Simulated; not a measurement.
# KN6RhRb2, PBE: a self-consistent calculation at fixed positions

Program: an electronic-structure code (development build), plane waves with its own PAW datasets. The cell is a known structure type with other elements put in, at an estimated volume. It was generated, and needn't be a real material.

## Input

Lengths are in Å, energies in eV and positions fractional. Keys for the starting density, mixing and convergence are left out.

```yaml
crystal:
  lattice:
    - [0.0, 4.347773, 4.347773]
    - [4.347773, 0.0, 4.347773]
    - [4.347773, 4.347773, 0.0]
  atoms:
    - { symbol: K, position: [0.5, 0.5, 0.5] }
    - { symbol: "N", position: [0.776, 0.224, 0.224] }
    - { symbol: "N", position: [0.224, 0.776, 0.224] }
    - { symbol: "N", position: [0.224, 0.776, 0.776] }
    - { symbol: "N", position: [0.776, 0.224, 0.776] }
    - { symbol: "N", position: [0.224, 0.224, 0.776] }
    - { symbol: "N", position: [0.776, 0.776, 0.224] }
    - { symbol: Rh, position: [0.0, 0.0, 0.0] }
    - { symbol: Rb, position: [0.25, 0.25, 0.25] }
    - { symbol: Rb, position: [0.75, 0.75, 0.75] }
kpoints:
  mp_grid: { grid: [4, 4, 4], shift: [0.0, 0.0, 0.0] }
magnetization:
  spin_polarized: false
scf:
  occupations: { method: fermi_dirac }
  lower_state_search: "off"
hamiltonian:
  pseudopotentials: { kind: paw }
  xc: pbe
total_charge: 1
basis:
  ecutwfc: 420
```

## Result

- Free energy: -16767.2269 eV per cell, -1676.7227 eV per atom (its zero depends on the PAW datasets)
- Energy extrapolated to zero smearing: -16767.0045 eV per cell
- Valence electrons: 73
- k-points at the start of the run: 8
- Spin: not polarised

Electrons near each atom are the smooth valence density's integral over a sphere (radii in Å: K 1.40, N 1.02, Rh 1.40, Rb 1.40). The spheres may overlap, only waves up to 11 Å⁻¹ are summed, and the values aren't ionic charges.

| Atom | Electrons |
|---|---|
| K 1 | 8.16 |
| N 2 | 4.43 |
| N 3 | 4.43 |
| N 4 | 4.43 |
| N 5 | 4.43 |
| N 6 | 4.43 |
| N 7 | 4.43 |
| Rh 8 | 17.24 |
| Rb 9 | 7.46 |
| Rb 10 | 7.46 |

Long-wave Fourier components of the smooth valence density, as its integral over the cell times exp(-iG·r), in electrons:

| h k l | d, Å | Re | Im |
|---|---|---|---|
| 0 0 1 | 5.020 | 11.0 | 0.00 |
| 0 1 0 | 5.020 | 11.0 | 0.00 |
| 1 0 0 | 5.020 | 11.0 | 0.00 |
| 1 1 1 | 5.020 | 11.0 | 0.00 |
| 0 1 1 | 4.348 | 16.5 | 0.00 |
| 1 0 1 | 4.348 | 16.5 | 0.00 |
| 1 1 0 | 4.348 | 16.5 | 0.00 |
| 0 1 -1 | 3.074 | 18.5 | 0.00 |
| 1 0 -1 | 3.074 | 18.5 | 0.00 |
| 1 1 2 | 3.074 | 18.5 | 0.00 |
| 1 -1 0 | 3.074 | 18.5 | 0.00 |
| 1 2 1 | 3.074 | 18.5 | 0.00 |
| 2 1 1 | 3.074 | 18.5 | 0.00 |
| 0 1 2 | 2.622 | 3.95 | 0.00 |

This state isn't known to be the ground state.
